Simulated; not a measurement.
# OsScSr2O6, PBE +U: a self-consistent calculation at fixed positions

Program: an electronic-structure code (development build), plane waves with its own PAW datasets. The cell is a known structure type with other elements put in, at an estimated volume. It was generated, and needn't be a real material.

## Input

Lengths are in Å, energies in eV and positions fractional. Keys for the starting density, mixing and convergence are left out.

```yaml
crystal:
  lattice:
    - [0.0, 4.04227825, 4.04227825]
    - [4.04227825, 0.0, 4.04227825]
    - [4.04227825, 4.04227825, 0.0]
  atoms:
    - { symbol: Os, position: [0.0, 0.0, 0.0], spin: 3.0 }
    - { symbol: Sc, position: [0.5, 0.5, 0.5] }
    - { symbol: Sr, position: [0.25, 0.25, 0.25] }
    - { symbol: Sr, position: [0.75, 0.75, 0.75] }
    - { symbol: O, position: [0.762228361, 0.237771639, 0.237771639] }
    - { symbol: O, position: [0.237771639, 0.762228361, 0.762228361] }
    - { symbol: O, position: [0.237771639, 0.762228361, 0.237771639] }
    - { symbol: O, position: [0.762228361, 0.237771639, 0.762228361] }
    - { symbol: O, position: [0.237771639, 0.237771639, 0.762228361] }
    - { symbol: O, position: [0.762228361, 0.762228361, 0.237771639] }
kpoints:
  mp_grid: { grid: [4, 4, 4], shift: [0.0, 0.0, 0.0] }
magnetization:
  spin_polarized: true
scf:
  occupations: { method: fermi_dirac }
hamiltonian:
  pseudopotentials: { kind: paw }
  xc: pbe
  hubbard:
    projectors: all-electron-ortho-atomic
    sites: [{ species: Os, l: d, u_eff: 3.5 }]
basis:
  ecutwfc: 420
```

## Result

- Free energy: -24020.1598 eV per cell, -2402.0160 eV per atom (its zero depends on the PAW datasets)
- Energy extrapolated to zero smearing: -24020.1573 eV per cell
- Valence electrons: 83
- k-points at the start of the run: 8
- Spin: collinear
- Total spin moment of the cell: about 3.0 μB

Electrons near each atom are the smooth valence density's integral over a sphere (radii in Å: Os 1.40, Sc 1.40, Sr 1.40, O 0.95). The spheres may overlap, only waves up to 11 Å⁻¹ are summed, and the values aren't ionic charges. The spin moments are the program's own, from other spheres that don't overlap.

| Atom | Electrons | Spin moment, μB |
|---|---|---|
| Os 1 | 15.84 | 1.32 |
| Sc 2 | 9.99 | 0.02 |
| Sr 3 | 7.99 | 0.01 |
| Sr 4 | 7.99 | 0.01 |
| O 5 | 5.75 | 0.10 |
| O 6 | 5.75 | 0.10 |
| O 7 | 5.75 | 0.10 |
| O 8 | 5.75 | 0.10 |
| O 9 | 5.75 | 0.10 |
| O 10 | 5.75 | 0.10 |

Eigenvalues of the Hubbard occupation matrices (spin up; spin down):

- Os 1 5d: 0.46 0.46 0.98 0.98 0.98; 0.34 0.34 0.34 0.42 0.42

Long-wave Fourier components of the smooth valence density, as the integral over the cell of the density times exp(-iG·r), in electrons:

| h k l | d, Å | Re | Im |
|---|---|---|---|
| 0 0 1 | 4.668 | 6.27 | 0.00 |
| 0 1 0 | 4.668 | 6.27 | 0.00 |
| 1 0 0 | 4.668 | 6.27 | 0.00 |
| 1 1 1 | 4.668 | 6.27 | 0.00 |
| 0 1 1 | 4.042 | 17.1 | 0.00 |
| 1 0 1 | 4.042 | 17.1 | 0.00 |
| 1 1 0 | 4.042 | 17.1 | 0.00 |
| 0 1 -1 | 2.858 | 14.6 | 0.00 |
| 1 0 -1 | 2.858 | 14.6 | 0.00 |
| 1 1 2 | 2.858 | 14.6 | 0.00 |
| 1 2 1 | 2.858 | 14.6 | 0.00 |
| 1 -1 0 | 2.858 | 14.6 | 0.00 |
| 2 1 1 | 2.858 | 14.6 | 0.00 |
| 0 1 2 | 2.438 | 1.23 | 0.00 |

This state isn't known to be the ground state.
